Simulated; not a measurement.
# Tb4Ir4Si4B, r2SCAN: a self-consistent calculation at fixed positions

Program: an electronic-structure code (development build), plane waves with its own PAW datasets. The cell is a crystal's, with a point defect. It was generated, and needn't be a real material.

## Input

Lengths are in Å, energies in eV and positions fractional. Keys for the starting density, mixing and convergence are left out.

```yaml
crystal:
  lattice:
    - [6.913967, 0.034685, -0.005303]
    - [0.021281, 4.305049, -0.099537]
    - [-0.005739, -0.175578, 7.498749]
  atoms:
    - { symbol: Tb, position: [0.004647, 0.258363, 0.692575] }
    - { symbol: Tb, position: [0.474676, 0.760209, 0.20198] }
    - { symbol: Tb, position: [0.509326, 0.265604, 0.809686] }
    - { symbol: Tb, position: [0.997896, 0.745949, 0.314788] }
    - { symbol: Ir, position: [0.160972, 0.278775, 0.060713] }
    - { symbol: Ir, position: [0.353754, 0.740471, 0.570629] }
    - { symbol: Ir, position: [0.663078, 0.244336, 0.426258] }
    - { symbol: Ir, position: [0.852048, 0.751891, 0.929652] }
    - { symbol: Si, position: [0.273135, 0.248803, 0.325538] }
    - { symbol: Si, position: [0.218839, 0.735946, 0.831956] }
    - { symbol: Si, position: [0.755979, 0.236914, 0.166241] }
    - { symbol: Si, position: [0.723374, 0.774974, 0.665067] }
    - { symbol: B, position: [0.104229, 0.672799, 0.004211] }
kpoints:
  mp_grid: { grid: [3, 4, 3], shift: [0.0, 0.5, 0.0] }
magnetization:
  spin_polarized: false
scf:
  occupations: { method: fermi_dirac }
  lower_state_search: standard
hamiltonian:
  pseudopotentials: { kind: paw }
  xc: r2scan
basis:
  ecutwfc: 500
```

## Result

- Free energy: -90316.2992 eV per cell, -6947.4076 eV per atom (its zero depends on the PAW datasets)
- Energy extrapolated to zero smearing: -90316.0461 eV per cell
- Valence electrons: 163
- k-points at the start of the run: 18
- Spin: not polarised

Electrons near each atom are the smooth valence density's integral over a sphere (radii in Å: Tb 1.40, Ir 1.40, Si 1.40, B 1.15). The spheres may overlap, only waves up to 11 Å⁻¹ are summed, and the values aren't ionic charges.

| Atom | Electrons |
|---|---|
| Tb 1 | 16.97 |
| Tb 2 | 17.00 |
| Tb 3 | 16.94 |
| Tb 4 | 16.97 |
| Ir 5 | 16.60 |
| Ir 6 | 16.13 |
| Ir 7 | 16.21 |
| Ir 8 | 16.49 |
| Si 9 | 3.93 |
| Si 10 | 4.71 |
| Si 11 | 4.02 |
| Si 12 | 3.84 |
| B 13 | 4.44 |

Long-wave Fourier components of the smooth valence density, as its integral over the cell times exp(-iG·r), in electrons:

| h k l | d, Å | Re | Im |
|---|---|---|---|
| 0 0 1 | 7.493 | 1.75 | 0.30 |
| 1 0 0 | 6.914 | 2.06 | -3.27 |
| 1 0 -1 | 5.084 | 11.1 | -4.48 |
| 1 0 1 | 5.078 | 7.60 | -2.14 |
| 0 1 0 | 4.301 | -4.79 | 2.16 |
| 0 1 -1 | 3.808 | -26.6 | 2.04 |
| 0 0 2 | 3.746 | -11.3 | 3.51 |
| 1 1 0 | 3.669 | 1.30 | 5.39 |
| 0 1 1 | 3.658 | 21.3 | -2.12 |
| 1 -1 0 | 3.636 | -5.72 | 2.16 |
| 2 0 0 | 3.457 | 28.4 | 1.41 |
| 1 1 -1 | 3.349 | -30.1 | 4.57 |
| 1 -1 1 | 3.322 | 26.7 | 2.45 |
| 1 0 -2 | 3.296 | 28.3 | -1.79 |

This state isn't known to be the ground state.
